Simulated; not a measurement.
# Hf8Zn16, a composed functional: a self-consistent calculation at fixed positions

Program: an electronic-structure code (development build), plane waves with its own PAW datasets. The cell is strained, with displaced atoms. It was generated, and needn't be a real material.

## Input

Lengths are in Å, energies in eV and positions fractional. Keys for the starting density, mixing and convergence are left out.

```yaml
crystal:
  lattice:
    - [-3.796528, 0.042623, 3.681981]
    - [3.651786, -7.179133, 3.451993]
    - [3.602861, 7.215454, 3.57356]
  atoms:
    - { symbol: Hf, position: [3.6e-05, 0.984496, 0.993946] }
    - { symbol: Hf, position: [0.025334, 0.507487, 0.508778] }
    - { symbol: Hf, position: [0.472378, 0.026697, 0.503772] }
    - { symbol: Hf, position: [0.479889, 0.481086, 0.989323] }
    - { symbol: Hf, position: [0.99956, 0.130551, 0.384871] }
    - { symbol: Hf, position: [0.003943, 0.617391, 0.84915] }
    - { symbol: Hf, position: [0.50533, 0.158284, 0.916939] }
    - { symbol: Hf, position: [0.53083, 0.637848, 0.379979] }
    - { symbol: Zn, position: [0.022669, 0.290071, 0.938719] }
    - { symbol: Zn, position: [0.984986, 0.814212, 0.439232] }
    - { symbol: Zn, position: [0.519386, 0.298134, 0.428555] }
    - { symbol: Zn, position: [0.425172, 0.843222, 0.936562] }
    - { symbol: Zn, position: [0.276557, 0.332067, 0.185068] }
    - { symbol: Zn, position: [0.209495, 0.811206, 0.699135] }
    - { symbol: Zn, position: [0.734861, 0.324616, 0.68223] }
    - { symbol: Zn, position: [0.752786, 0.791841, 0.191041] }
    - { symbol: Zn, position: [0.237325, 0.342517, 0.6982] }
    - { symbol: Zn, position: [0.259872, 0.801694, 0.220833] }
    - { symbol: Zn, position: [0.767857, 0.302398, 0.190973] }
    - { symbol: Zn, position: [0.702645, 0.823984, 0.704556] }
    - { symbol: Zn, position: [0.027673, 0.048661, 0.664622] }
    - { symbol: Zn, position: [0.956906, 0.540974, 0.2096] }
    - { symbol: Zn, position: [0.500345, 0.051034, 0.162628] }
    - { symbol: Zn, position: [0.505525, 0.567504, 0.687831] }
kpoints:
  mp_grid: { grid: [4, 3, 2], shift: [0.0, 0.5, 0.5] }
magnetization:
  spin_polarized: false
scf:
  occupations: { method: fermi_dirac }
  lower_state_search: "off"
hamiltonian:
  pseudopotentials: { kind: paw }
  xc: { exchange: r2scan, correlation: pbesol }
basis:
  ecutwfc: 500
```

## Result

- Free energy: -179250.6571 eV per cell, -7468.7774 eV per atom (its zero depends on the PAW datasets)
- Energy extrapolated to zero smearing: -179250.3617 eV per cell
- Valence electrons: 400
- k-points at the start of the run: 12
- Spin: not polarised

Electrons near each atom are the smooth valence density's integral over a sphere (radii in Å: Hf 1.40, Zn 1.40). The spheres may overlap, only waves up to 11 Å⁻¹ are summed, and the values aren't ionic charges.

| Atom | Electrons |
|---|---|
| Hf 1 | 23.98 |
| Hf 2 | 24.03 |
| Hf 3 | 23.94 |
| Hf 4 | 24.02 |
| Hf 5 | 23.94 |
| Hf 6 | 24.02 |
| Hf 7 | 24.12 |
| Hf 8 | 23.98 |
| Zn 9 | 11.63 |
| Zn 10 | 11.75 |
| Zn 11 | 11.65 |
| Zn 12 | 11.81 |
| Zn 13 | 11.74 |
| Zn 14 | 11.78 |
| Zn 15 | 11.61 |
| Zn 16 | 11.54 |
| Zn 17 | 11.75 |
| Zn 18 | 11.53 |
| Zn 19 | 11.80 |
| Zn 20 | 11.58 |
| Zn 21 | 11.61 |
| Zn 22 | 11.72 |
| Zn 23 | 11.71 |
| Zn 24 | 11.69 |

Long-wave Fourier components of the smooth valence density, as its integral over the cell times exp(-iG·r), in electrons:

| h k l | d, Å | Re | Im |
|---|---|---|---|
| 0 0 1 | 8.293 | -2.13 | 2.74 |
| 0 1 0 | 8.235 | -4.12 | -5.98 |
| 0 1 -1 | 7.196 | 7.04 | -2.53 |
| 1 0 0 | 5.286 | -0.45 | -8.37 |
| 0 1 1 | 5.047 | -0.47 | -14.7 |
| 1 -1 0 | 4.521 | 0.19 | -13.3 |
| 1 0 -1 | 4.490 | -20.7 | -10.3 |
| 1 0 1 | 4.425 | 0.36 | 3.12 |
| 1 1 0 | 4.379 | 0.35 | 6.27 |
| 0 1 -2 | 4.346 | 24.7 | -23.3 |
| 0 2 -1 | 4.320 | 3.61 | 10.3 |
| 1 -1 1 | 4.294 | 25.3 | -26.3 |
| 1 1 -1 | 4.227 | 36.1 | 30.0 |
| 0 0 2 | 4.147 | 31.5 | 30.5 |

This state isn't known to be the ground state.
